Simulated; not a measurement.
# Si3Ni4Pr2, PBE: a self-consistent calculation at fixed positions

Program: an electronic-structure code (development build), plane waves with its own PAW datasets. The cell is a crystal's, with a point defect. It was generated, and needn't be a real material.

## Input

Lengths are in Å, energies in eV and positions fractional. Keys for the starting density, mixing and convergence are left out.

```yaml
crystal:
  lattice:
    - [-2.073797, 2.079144, 4.930674]
    - [4.127717, 0.003085, -0.009654]
    - [2.079967, 6.205472, -4.914643]
  atoms:
    - { symbol: Si, position: [0.973323, 0.408474, 0.298974] }
    - { symbol: Si, position: [0.602074, 0.42839, 0.837657] }
    - { symbol: Si, position: [0.914036, 0.589234, 0.684764] }
    - { symbol: Ni, position: [0.41749, 0.692018, 0.873575] }
    - { symbol: Ni, position: [0.890162, 0.769642, 0.381323] }
    - { symbol: Ni, position: [0.095108, 0.261925, 0.64813] }
    - { symbol: Ni, position: [0.588395, 0.295086, 0.087237] }
    - { symbol: Pr, position: [0.013152, 0.992661, 0.997468] }
    - { symbol: Pr, position: [0.524683, 0.915898, 0.528916] }
kpoints:
  mp_grid: { grid: [4, 5, 3], shift: [0.5, 0.0, 0.5] }
magnetization:
  spin_polarized: false
scf:
  occupations: { method: fermi_dirac }
  lower_state_search: "off"
hamiltonian:
  pseudopotentials: { kind: paw }
  xc: pbe
basis:
  ecutwfc: 420
```

## Result

- Free energy: -39135.9678 eV per cell, -4348.4409 eV per atom (its zero depends on the PAW datasets)
- Energy extrapolated to zero smearing: -39135.4909 eV per cell
- Valence electrons: 110
- k-points at the start of the run: 30
- Spin: not polarised

Electrons near each atom are the smooth valence density's integral over a sphere (radii in Å: Si 1.40, Ni 1.38, Pr 1.40). The spheres may overlap, only waves up to 11 Å⁻¹ are summed, and the values aren't ionic charges.

| Atom | Electrons |
|---|---|
| Si 1 | 3.69 |
| Si 2 | 4.64 |
| Si 3 | 3.84 |
| Ni 4 | 17.99 |
| Ni 5 | 17.81 |
| Ni 6 | 17.78 |
| Ni 7 | 17.91 |
| Pr 8 | 10.43 |
| Pr 9 | 10.45 |

Long-wave Fourier components of the smooth valence density, as its integral over the cell times exp(-iG·r), in electrons:

| h k l | d, Å | Re | Im |
|---|---|---|---|
| 0 0 1 | 7.625 | 3.43 | 10.4 |
| 1 0 0 | 5.154 | 0.92 | 5.95 |
| 1 0 -1 | 4.922 | -45.2 | 1.79 |
| 1 0 1 | 3.823 | -2.42 | -5.40 |
| 1 -1 -1 | 3.813 | 29.7 | -7.90 |
| 0 0 2 | 3.813 | 14.2 | 1.13 |
| 0 1 0 | 3.800 | 0.07 | 2.94 |
| 1 -1 0 | 3.633 | 12.0 | 4.34 |
| 0 1 1 | 3.632 | -3.83 | -11.8 |
| 1 0 -2 | 3.551 | -6.18 | 6.56 |
| 1 -1 -2 | 3.224 | 3.06 | -14.0 |
| 0 1 -1 | 3.210 | -9.49 | -3.92 |
| 0 1 2 | 2.926 | -37.9 | 0.74 |
| 1 -1 1 | 2.922 | -36.1 | -6.71 |

This state isn't known to be the ground state.
